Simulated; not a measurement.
# C2As2Cr6, r2SCAN: a self-consistent calculation at fixed positions

Program: an electronic-structure code (development build), plane waves with its own PAW datasets. The cell is a known structure type with other elements put in, at an estimated volume. It was generated, and needn't be a real material.

## Input

Lengths are in Å, energies in eV and positions fractional. Keys for the starting density, mixing and convergence are left out.

```yaml
crystal:
  lattice:
    - [0.0, 5.340211, 0.0]
    - [5.340211, 0.0, 0.0]
    - [2.670106, 2.670106, -4.01811]
  atoms:
    - { symbol: C, position: [0.0, 0.0, 0.0] }
    - { symbol: C, position: [0.5, 0.5, 0.0] }
    - { symbol: As, position: [0.75, 0.25, 0.5] }
    - { symbol: As, position: [0.25, 0.75, 0.5] }
    - { symbol: Cr, position: [0.685, 0.185, 0.0] }
    - { symbol: Cr, position: [0.185, 0.315, 0.0] }
    - { symbol: Cr, position: [0.315, 0.815, 0.0] }
    - { symbol: Cr, position: [0.815, 0.685, 0.0] }
    - { symbol: Cr, position: [0.25, 0.25, 0.5] }
    - { symbol: Cr, position: [0.75, 0.75, 0.5] }
kpoints:
  mp_grid: { grid: [4, 4, 5], shift: [0.0, 0.0, 0.0] }
magnetization:
  spin_polarized: false
scf:
  occupations: { method: tetrahedron }
  lower_state_search: "off"
hamiltonian:
  pseudopotentials: { kind: paw }
  xc: r2scan
basis:
  ecutwfc: 500
```

## Result

- Free energy: -30527.3579 eV per cell, -3052.7358 eV per atom (its zero depends on the PAW datasets)
- Valence electrons: 122
- k-points at the start of the run: 27
- Spin: not polarised

Electrons near each atom are the smooth valence density's integral over a sphere (radii in Å: C 1.06, As 1.40, Cr 1.40). The spheres may overlap, only waves up to 11 Å⁻¹ are summed, and the values aren't ionic charges.

| Atom | Electrons |
|---|---|
| C 1 | 4.28 |
| C 2 | 4.28 |
| As 3 | 14.51 |
| As 4 | 14.51 |
| Cr 5 | 14.11 |
| Cr 6 | 14.11 |
| Cr 7 | 14.11 |
| Cr 8 | 14.11 |
| Cr 9 | 13.86 |
| Cr 10 | 13.86 |

Long-wave Fourier components of the smooth valence density, as the integral over the cell of the density times exp(-iG·r), in electrons:

| h k l | d, Å | Re | Im |
|---|---|---|---|
| 0 0 1 | 4.018 | 4.52 | 0.00 |
| 1 1 1 | 3.776 | -2.48 | 0.00 |
| 1 -1 0 | 3.776 | -2.48 | 0.00 |
| 0 2 1 | 2.670 | 16.4 | 0.00 |
| 2 0 1 | 2.670 | 16.4 | 0.00 |
| 1 -2 0 | 2.289 | -20.3 | 0.00 |
| 2 -1 0 | 2.289 | 20.3 | 0.00 |
| 1 2 1 | 2.289 | 20.3 | 0.00 |
| 1 2 2 | 2.289 | 20.3 | 0.00 |
| 1 -2 -1 | 2.289 | -20.3 | 0.00 |
| 2 1 1 | 2.289 | -20.3 | 0.00 |
| 2 1 2 | 2.289 | -20.3 | 0.00 |
| 2 -1 1 | 2.289 | 20.3 | 0.00 |
| 0 2 2 | 2.224 | -47.4 | 0.00 |

This state isn't known to be the ground state. Spin polarisation was switched off, and a magnetic state may lie much lower.
